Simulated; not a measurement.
# Ge2Au2Y2, LDA with spin-orbit coupling: a self-consistent calculation at fixed positions

Program: an electronic-structure code (development build), plane waves with its own PAW datasets. The cell is strained, with displaced atoms. It was generated, and needn't be a real material.

## Input

Lengths are in Å, energies in eV and positions fractional. Keys for the starting density, mixing and convergence are left out.

```yaml
crystal:
  lattice:
    - [2.288376, 3.778505, -0.040965]
    - [-2.213754, 3.735422, 0.015838]
    - [-0.094138, -0.024042, 7.304293]
  atoms:
    - { symbol: Ge, position: [0.352769, 0.309183, 0.856997] }
    - { symbol: Ge, position: [0.58081, 0.679884, 0.334164] }
    - { symbol: Au, position: [0.308881, 0.345129, 0.267577] }
    - { symbol: Au, position: [0.65899, 0.702403, 0.712709] }
    - { symbol: "Y", position: [0.946085, 0.015789, 0.065627] }
    - { symbol: "Y", position: [0.033623, 0.017357, 0.550326] }
kpoints:
  mp_grid: { grid: [5, 5, 3], shift: [0.5, 0.5, 0.5] }
magnetization:
  noncollinear: true
  spin_orbit: true
scf:
  occupations: { method: fermi_dirac, width: 0.022 }
hamiltonian:
  pseudopotentials: { kind: paw_fr }
  xc: lda
basis:
  ecutwfc: 420
```

## Result

- Free energy: -41730.6401 eV per cell, -6955.1067 eV per atom (its zero depends on the PAW datasets)
- Energy extrapolated to zero smearing: -41730.6397 eV per cell
- Valence electrons: 88
- k-points at the start of the run: 38
- Spin: spinor wavefunctions, with every site's spin moment under 0.01 μB

Electrons near each atom are the smooth valence density's integral over a sphere (radii in Å: Ge 1.40, Au 1.40, Y 1.40). The spheres may overlap, only waves up to 11 Å⁻¹ are summed, and the values aren't ionic charges.

| Atom | Electrons |
|---|---|
| Ge 1 | 13.01 |
| Ge 2 | 13.29 |
| Au 3 | 18.11 |
| Au 4 | 18.02 |
| Y 5 | 8.94 |
| Y 6 | 9.02 |

Long-wave Fourier components of the smooth valence density, as the integral over the cell of the density times exp(-iG·r), in electrons:

| h k l | d, Å | Re | Im |
|---|---|---|---|
| 0 0 1 | 7.302 | -4.75 | -2.22 |
| 1 0 0 | 3.894 | -16.0 | -3.93 |
| 0 1 0 | 3.828 | -7.36 | 0.10 |
| 1 1 0 | 3.756 | -10.6 | -1.30 |
| 0 0 2 | 3.651 | -23.5 | 8.12 |
| 1 0 -1 | 3.473 | 13.2 | -6.21 |
| 0 1 1 | 3.417 | -5.72 | -8.58 |
| 1 0 1 | 3.401 | -8.14 | -5.54 |
| 0 1 -1 | 3.365 | 8.28 | -16.2 |
| 1 1 -1 | 3.349 | -5.80 | 19.8 |
| 1 1 1 | 3.332 | 4.99 | 9.83 |
| 1 0 -2 | 2.698 | 10.4 | 17.7 |
| 0 1 2 | 2.667 | 24.5 | -15.7 |
| 1 0 2 | 2.631 | 29.5 | -14.6 |

This state isn't known to be the ground state.
